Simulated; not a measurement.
# Ge2Tm2, PBE: a self-consistent calculation at fixed positions

Program: an electronic-structure code (development build), plane waves with its own PAW datasets. The cell is a known structure type with other elements put in, at an estimated volume. It was generated, and needn't be a real material.

## Input

Lengths are in Å, energies in eV and positions fractional. Keys for the starting density, mixing and convergence are left out.

```yaml
crystal:
  lattice:
    - [4.29637277, 0.0, 0.0]
    - [2.14818639, -5.32869318, 0.0]
    - [0.0, 0.0, -3.90265139]
  atoms:
    - { symbol: Ge, position: [0.0745, 0.851, 0.75], spin: 0.0 }
    - { symbol: Ge, position: [0.9255, 0.149, 0.25], spin: 0.0 }
    - { symbol: Tm, position: [0.359, 0.282, 0.75], spin: 2.0 }
    - { symbol: Tm, position: [0.641, 0.718, 0.25], spin: 2.0 }
kpoints:
  mp_grid: { grid: [5, 4, 5], shift: [0.0, 0.0, 0.0] }
magnetization:
  spin_polarized: true
scf:
  occupations: { method: fermi_dirac }
hamiltonian:
  pseudopotentials: { kind: paw }
  xc: pbe
basis:
  ecutwfc: 420
```

## Result

- Free energy: -34416.1805 eV per cell, -8604.0451 eV per atom (its zero depends on the PAW datasets)
- Energy extrapolated to zero smearing: -34415.9569 eV per cell
- Valence electrons: 74
- k-points at the start of the run: 51 (the crystal's symmetry wasn't imposed)
- Spin: collinear
- Total spin moment of the cell: about 2.6 μB

Electrons near each atom are the smooth valence density's integral over a sphere (radii in Å: Ge 1.40, Tm 1.40). The spheres may overlap, only waves up to 11 Å⁻¹ are summed, and the values aren't ionic charges. The spin moments are the program's own, from other spheres that don't overlap.

| Atom | Electrons | Spin moment, μB |
|---|---|---|
| Ge 1 | 13.14 | -0.01 |
| Ge 2 | 13.14 | -0.01 |
| Tm 3 | 20.87 | 1.34 |
| Tm 4 | 20.87 | 1.34 |

Long-wave Fourier components of the smooth valence density, as its integral over the cell times exp(-iG·r), in electrons:

| h k l | d, Å | Re | Im |
|---|---|---|---|
| 0 1 0 | 5.329 | 6.59 | 0.00 |
| 1 1 0 | 3.985 | -3.02 | 0.00 |
| 1 0 0 | 3.985 | -3.02 | 0.00 |
| 0 1 1 | 3.148 | 15.5 | 0.00 |
| 0 1 -1 | 3.148 | -15.5 | 0.00 |
| 1 1 1 | 2.788 | -31.7 | 0.00 |
| 1 1 -1 | 2.788 | 31.7 | 0.00 |
| 1 0 1 | 2.788 | 31.7 | 0.00 |
| 1 0 -1 | 2.788 | -31.7 | 0.00 |
| 1 2 0 | 2.738 | 29.3 | 0.00 |
| 1 -1 0 | 2.738 | 29.3 | 0.00 |
| 0 2 0 | 2.664 | -32.4 | 0.00 |
| 1 2 1 | 2.241 | -27.6 | 0.00 |
| 1 2 -1 | 2.241 | 27.6 | 0.00 |

This state isn't known to be the ground state. An open f shell has many self-consistent states, and a run often ends in a higher one.
